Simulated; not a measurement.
# O4Er2Rb2, PBE: a self-consistent calculation at fixed positions

Program: an electronic-structure code (development build), plane waves with its own PAW datasets. The cell is strained, with displaced atoms. It was generated, and needn't be a real material.

## Input

Lengths are in Å, energies in eV and positions fractional. Keys for the starting density, mixing and convergence are left out.

```yaml
crystal:
  lattice:
    - [5.289933, 3.00237, -0.035961]
    - [-1.855032, 3.161235, 0.017232]
    - [-1.859024, 1.088737, 6.218082]
  atoms:
    - { symbol: O, position: [0.091158, 0.704019, 0.67224] }
    - { symbol: O, position: [0.618, 0.174578, 0.625152] }
    - { symbol: O, position: [0.352203, 0.867507, 0.285711] }
    - { symbol: O, position: [0.909966, 0.372967, 0.355898] }
    - { symbol: Er, position: [0.266288, 0.214865, 0.478954] }
    - { symbol: Er, position: [0.744666, 0.734998, 0.499601] }
    - { symbol: Rb, position: [0.014766, 0.003661, 0.991363] }
    - { symbol: Rb, position: [0.52405, 0.546186, 0.997139] }
kpoints:
  mp_grid: { grid: [3, 5, 3], shift: [0.0, 0.0, 0.0] }
magnetization:
  spin_polarized: false
scf:
  occupations: { method: fermi_dirac }
  lower_state_search: "off"
hamiltonian:
  pseudopotentials: { kind: paw }
  xc: pbe
basis:
  ecutwfc: 420
```

## Result

- Free energy: -32984.3559 eV per cell, -4123.0445 eV per atom (its zero depends on the PAW datasets)
- Energy extrapolated to zero smearing: -32983.8078 eV per cell
- Valence electrons: 86
- k-points at the start of the run: 23
- Spin: not polarised

Electrons near each atom are the smooth valence density's integral over a sphere (radii in Å: O 0.95, Er 1.40, Rb 1.40). The spheres may overlap, only waves up to 11 Å⁻¹ are summed, and the values aren't ionic charges.

| Atom | Electrons |
|---|---|
| O 1 | 5.61 |
| O 2 | 5.71 |
| O 3 | 5.65 |
| O 4 | 5.64 |
| Er 5 | 20.19 |
| Er 6 | 20.22 |
| Rb 7 | 7.56 |
| Rb 8 | 7.51 |

Long-wave Fourier components of the smooth valence density, as its integral over the cell times exp(-iG·r), in electrons:

| h k l | d, Å | Re | Im |
|---|---|---|---|
| 0 0 1 | 6.203 | -36.0 | -3.09 |
| 1 0 0 | 5.990 | -0.46 | -0.31 |
| 1 0 -1 | 4.738 | 5.35 | -3.26 |
| 1 0 1 | 3.979 | -3.06 | -0.68 |
| 0 1 1 | 3.524 | -3.59 | 2.73 |
| 0 1 0 | 3.505 | 2.96 | 2.12 |
| 1 -1 -1 | 3.122 | -15.0 | 7.59 |
| 0 0 2 | 3.102 | 29.8 | 2.60 |
| 1 1 0 | 3.075 | -18.6 | -6.12 |
| 2 0 0 | 2.995 | -17.5 | -0.23 |
| 1 -1 0 | 2.978 | 19.6 | -9.11 |
| 1 0 -2 | 2.972 | -6.46 | 2.26 |
| 1 1 1 | 2.959 | 20.1 | 3.98 |
| 2 0 -1 | 2.901 | 19.0 | -5.99 |

This state isn't known to be the ground state.
